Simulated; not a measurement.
# SY, PBE: a self-consistent calculation at fixed positions

Program: an electronic-structure code (development build), plane waves with its own PAW datasets. The cell is a known structure type with other elements put in, at an estimated volume. It was generated, and needn't be a real material.

## Input

Lengths are in Å, energies in eV and positions fractional. Keys for the starting density, mixing and convergence are left out.

```yaml
crystal:
  lattice:
    - [3.970512, 0.0, 0.0]
    - [0.0, 3.970512, 0.0]
    - [0.0, 0.0, 3.970512]
  atoms:
    - { symbol: S, position: [0.0, 0.0, 0.0] }
    - { symbol: "Y", position: [0.5, 0.5, 0.5] }
kpoints:
  mp_grid: { grid: [5, 5, 5], shift: [0.0, 0.0, 0.0] }
magnetization:
  spin_polarized: false
scf:
  occupations: { method: fermi_dirac }
  lower_state_search: "off"
hamiltonian:
  pseudopotentials: { kind: paw }
  xc: pbe
basis:
  ecutwfc: 420
```

## Result

- Free energy: -4752.4383 eV per cell, -2376.2191 eV per atom (its zero depends on the PAW datasets)
- Energy extrapolated to zero smearing: -4752.3994 eV per cell
- Valence electrons: 17
- k-points at the start of the run: 10
- Spin: not polarised

Electrons near each atom are the smooth valence density's integral over a sphere (radii in Å: S 1.32, Y 1.40). The spheres may overlap, only waves up to 11 Å⁻¹ are summed, and the values aren't ionic charges.

| Atom | Electrons |
|---|---|
| S 1 | 5.08 |
| Y 2 | 8.62 |

Long-wave Fourier components of the smooth valence density, as its integral over the cell times exp(-iG·r), in electrons:

| h k l | d, Å | Re | Im |
|---|---|---|---|
| 0 0 1 | 3.970 | -2.87 | 0.00 |
| 0 1 0 | 3.970 | -2.87 | 0.00 |
| 1 0 0 | 3.970 | -2.87 | 0.00 |
| 0 1 1 | 2.808 | 7.08 | 0.00 |
| 0 1 -1 | 2.808 | 7.08 | 0.00 |
| 1 0 1 | 2.808 | 7.08 | 0.00 |
| 1 0 -1 | 2.808 | 7.08 | 0.00 |
| 1 1 0 | 2.808 | 7.08 | 0.00 |
| 1 -1 0 | 2.808 | 7.08 | 0.00 |
| 1 1 1 | 2.292 | -2.38 | 0.00 |
| 1 1 -1 | 2.292 | -2.38 | 0.00 |
| 1 -1 1 | 2.292 | -2.38 | 0.00 |
| 1 -1 -1 | 2.292 | -2.38 | 0.00 |
| 0 0 2 | 1.985 | 3.61 | 0.00 |

This state isn't known to be the ground state.
